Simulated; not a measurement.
# Pt3S4Cs2Se, r2SCANh: a self-consistent calculation at fixed positions

Program: an electronic-structure code (development build), plane waves with its own PAW datasets. The cell is a crystal's, with a point defect. It was generated, and needn't be a real material.

## Input

Lengths are in Å, energies in eV and positions fractional. Keys for the starting density, mixing and convergence are left out.

```yaml
crystal:
  lattice:
    - [-5.758173, -0.000929, 3.388594]
    - [5.757488, 0.000517, 3.387429]
    - [0.000563, 7.21031, 3.387573]
  atoms:
    - { symbol: Pt, position: [0.972573, 0.981297, 6.2e-05] }
    - { symbol: S, position: [0.711065, 0.067849, 0.230668] }
    - { symbol: S, position: [0.325793, 0.960649, 0.725055] }
    - { symbol: S, position: [0.984477, 0.266333, 0.796926] }
    - { symbol: S, position: [0.142616, 0.792395, 0.26493] }
    - { symbol: Pt, position: [0.977232, 0.466976, 0.982495] }
    - { symbol: Pt, position: [0.509527, 0.967265, 0.984035] }
    - { symbol: Cs, position: [0.639709, 0.657689, 0.673507] }
    - { symbol: Cs, position: [0.34816, 0.339782, 0.289129] }
    - { symbol: Se, position: [0.154312, 0.615892, 0.645175] }
kpoints:
  mp_grid: { grid: [2, 2, 2], shift: [0, 0, 0] }
magnetization:
  spin_polarized: false
scf:
  occupations: { method: fermi_dirac }
hamiltonian:
  pseudopotentials: { kind: paw }
  xc: r2scanh
basis:
  ecutwfc: 500
```

## Result

The hybrid ran on the mesh above. Its free energy and density were then corrected to a 4×4×3 mesh, by adding the change that an r2SCAN run showed between the two meshes.

- Free energy: -58078.9523 eV per cell, -5807.8952 eV per atom (its zero depends on the PAW datasets)
- Valence electrons: 112
- k-points at the start of the run: 8
- Spin: not polarised

Electrons near each atom are the smooth valence density's integral over a sphere (radii in Å: Pt 1.40, S 1.32, Cs 1.40, Se 1.40). The spheres may overlap, only waves up to 11 Å⁻¹ are summed, and the values aren't ionic charges.

| Atom | Electrons |
|---|---|
| Pt 1 | 16.90 |
| S 2 | 5.20 |
| S 3 | 5.21 |
| S 4 | 6.20 |
| S 5 | 5.16 |
| Pt 6 | 17.11 |
| Pt 7 | 16.77 |
| Cs 8 | 6.70 |
| Cs 9 | 6.68 |
| Se 10 | 15.63 |

Long-wave Fourier components of the smooth valence density, as its integral over the cell times exp(-iG·r), in electrons:

| h k l | d, Å | Re | Im |
|---|---|---|---|
| 0 0 1 | 7.210 | 35.7 | 14.1 |
| 1 -1 0 | 5.758 | -26.0 | 10.5 |
| 1 0 0 | 5.414 | 19.6 | -8.94 |
| 1 0 1 | 5.413 | 18.1 | 20.1 |
| 0 1 1 | 5.413 | 12.5 | -16.8 |
| 0 1 0 | 5.413 | 7.66 | 10.2 |
| 1 -1 -1 | 4.500 | -4.44 | 17.6 |
| 1 -1 1 | 4.499 | -13.9 | -6.26 |
| 1 0 -1 | 3.712 | 6.34 | 5.72 |
| 0 1 2 | 3.711 | 25.2 | 8.24 |
| 0 1 -1 | 3.711 | 28.1 | 2.29 |
| 1 0 2 | 3.711 | 5.77 | 8.23 |
| 0 0 2 | 3.605 | 15.5 | -7.09 |
| 1 1 1 | 3.388 | -3.61 | -13.9 |

This state isn't known to be the ground state.
